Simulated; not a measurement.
# SmBPd3, a composed functional: a self-consistent calculation at fixed positions

Program: an electronic-structure code (development build), plane waves with its own PAW datasets. The cell matches entry 1511297 of the Crystallography Open Database, at 1.022 times its volume per atom.

## Input

Lengths are in Å, energies in eV and positions fractional. Keys for the starting density, mixing and convergence are left out.

```yaml
crystal:
  lattice:
    - [4.18669183, 0.0, 0.0]
    - [0.0, 4.18669183, 0.0]
    - [0.0, 0.0, 4.18669183]
  atoms:
    - { symbol: Sm, position: [0.0, 0.0, 0.0] }
    - { symbol: B, position: [0.5, 0.5, 0.5] }
    - { symbol: Pd, position: [0.0, 0.5, 0.5] }
    - { symbol: Pd, position: [0.5, 0.0, 0.5] }
    - { symbol: Pd, position: [0.5, 0.5, 0.0] }
kpoints:
  mp_grid: { grid: [4, 4, 4], shift: [0.0, 0.0, 0.0] }
magnetization:
  spin_polarized: false
scf:
  occupations: { method: fermi_dirac }
  lower_state_search: "off"
hamiltonian:
  pseudopotentials: { kind: paw }
  xc: { exchange: { pbe: 0.25, b88: 0.75 }, correlation: lyp }
basis:
  ecutwfc: 420
```

## Result

- Free energy: -29361.2893 eV per cell, -5872.2579 eV per atom (its zero depends on the PAW datasets)
- Energy extrapolated to zero smearing: -29361.0131 eV per cell
- Valence electrons: 73
- k-points at the start of the run: 10
- Spin: not polarised

Electrons near each atom are the smooth valence density's integral over a sphere (radii in Å: Sm 1.40, B 1.15, Pd 1.40). The spheres may overlap, only waves up to 11 Å⁻¹ are summed, and the values aren't ionic charges.

| Atom | Electrons |
|---|---|
| Sm 1 | 13.87 |
| B 2 | 3.37 |
| Pd 3 | 17.66 |
| Pd 4 | 17.66 |
| Pd 5 | 17.66 |

Long-wave Fourier components of the smooth valence density, as its integral over the cell times exp(-iG·r), in electrons:

| h k l | d, Å | Re | Im |
|---|---|---|---|
| 0 0 1 | 4.187 | -4.98 | 0.00 |
| 0 1 0 | 4.187 | -4.98 | 0.00 |
| 1 0 0 | 4.187 | -4.98 | 0.00 |
| 0 1 1 | 2.960 | -1.64 | 0.00 |
| 0 1 -1 | 2.960 | -1.64 | 0.00 |
| 1 0 1 | 2.960 | -1.64 | 0.00 |
| 1 0 -1 | 2.960 | -1.64 | 0.00 |
| 1 1 0 | 2.960 | -1.64 | 0.00 |
| 1 -1 0 | 2.960 | -1.64 | 0.00 |
| 1 1 1 | 2.417 | 34.3 | 0.00 |
| 1 1 -1 | 2.417 | 34.3 | 0.00 |
| 1 -1 1 | 2.417 | 34.3 | 0.00 |
| 1 -1 -1 | 2.417 | 34.3 | 0.00 |
| 0 0 2 | 2.093 | 29.8 | 0.00 |

This state isn't known to be the ground state.
